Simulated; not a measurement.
# NaBr, a composed functional: a self-consistent calculation at fixed positions

Program: an electronic-structure code (development build), plane waves with its own PAW datasets. The cell matches entry 9007466 of the Crystallography Open Database, at 0.985 times its volume per atom.

## Input

Lengths are in Å, energies in eV and positions fractional. Keys for the starting density, mixing and convergence are left out.

```yaml
crystal:
  lattice:
    - [0.0, 2.984549, 2.984549]
    - [2.984549, 0.0, 2.984549]
    - [2.984549, 2.984549, 0.0]
  atoms:
    - { symbol: Na, position: [0.0, 0.0, 0.0] }
    - { symbol: Br, position: [0.5, 0.5, 0.5] }
kpoints:
  mp_grid: { grid: [5, 5, 5], shift: [0.0, 0.0, 0.0] }
magnetization:
  spin_polarized: false
scf:
  occupations: { method: fermi_dirac, width: 0.1294 }
  lower_state_search: "off"
hamiltonian:
  pseudopotentials: { kind: paw }
  xc: { exchange: r2scan, correlation: pbesol }
basis:
  ecutwfc: 500
```

## Result

- Free energy: -4293.2898 eV per cell, -2146.6449 eV per atom (its zero depends on the PAW datasets)
- Energy extrapolated to zero smearing: -4293.2898 eV per cell
- Valence electrons: 16
- k-points at the start of the run: 10
- Spin: not polarised

Electrons near each atom are the smooth valence density's integral over a sphere (radii in Å: Na 1.40, Br 1.40). The spheres may overlap, only waves up to 11 Å⁻¹ are summed, and the values aren't ionic charges.

| Atom | Electrons |
|---|---|
| Na 1 | 8.20 |
| Br 2 | 6.17 |

Long-wave Fourier components of the smooth valence density, as its integral over the cell times exp(-iG·r), in electrons:

| h k l | d, Å | Re | Im |
|---|---|---|---|
| 0 0 1 | 3.446 | 3.33 | 0.00 |
| 0 1 0 | 3.446 | 3.33 | 0.00 |
| 1 0 0 | 3.446 | 3.33 | 0.00 |
| 1 1 1 | 3.446 | 3.33 | 0.00 |
| 0 1 1 | 2.985 | 9.51 | 0.00 |
| 1 0 1 | 2.985 | 9.51 | 0.00 |
| 1 1 0 | 2.985 | 9.51 | 0.00 |
| 0 1 -1 | 2.110 | 6.53 | 0.00 |
| 1 0 -1 | 2.110 | 6.53 | 0.00 |
| 1 1 2 | 2.110 | 6.53 | 0.00 |
| 1 2 1 | 2.110 | 6.53 | 0.00 |
| 1 -1 0 | 2.110 | 6.53 | 0.00 |
| 2 1 1 | 2.110 | 6.53 | 0.00 |
| 0 1 2 | 1.800 | 4.61 | 0.00 |

This state isn't known to be the ground state.
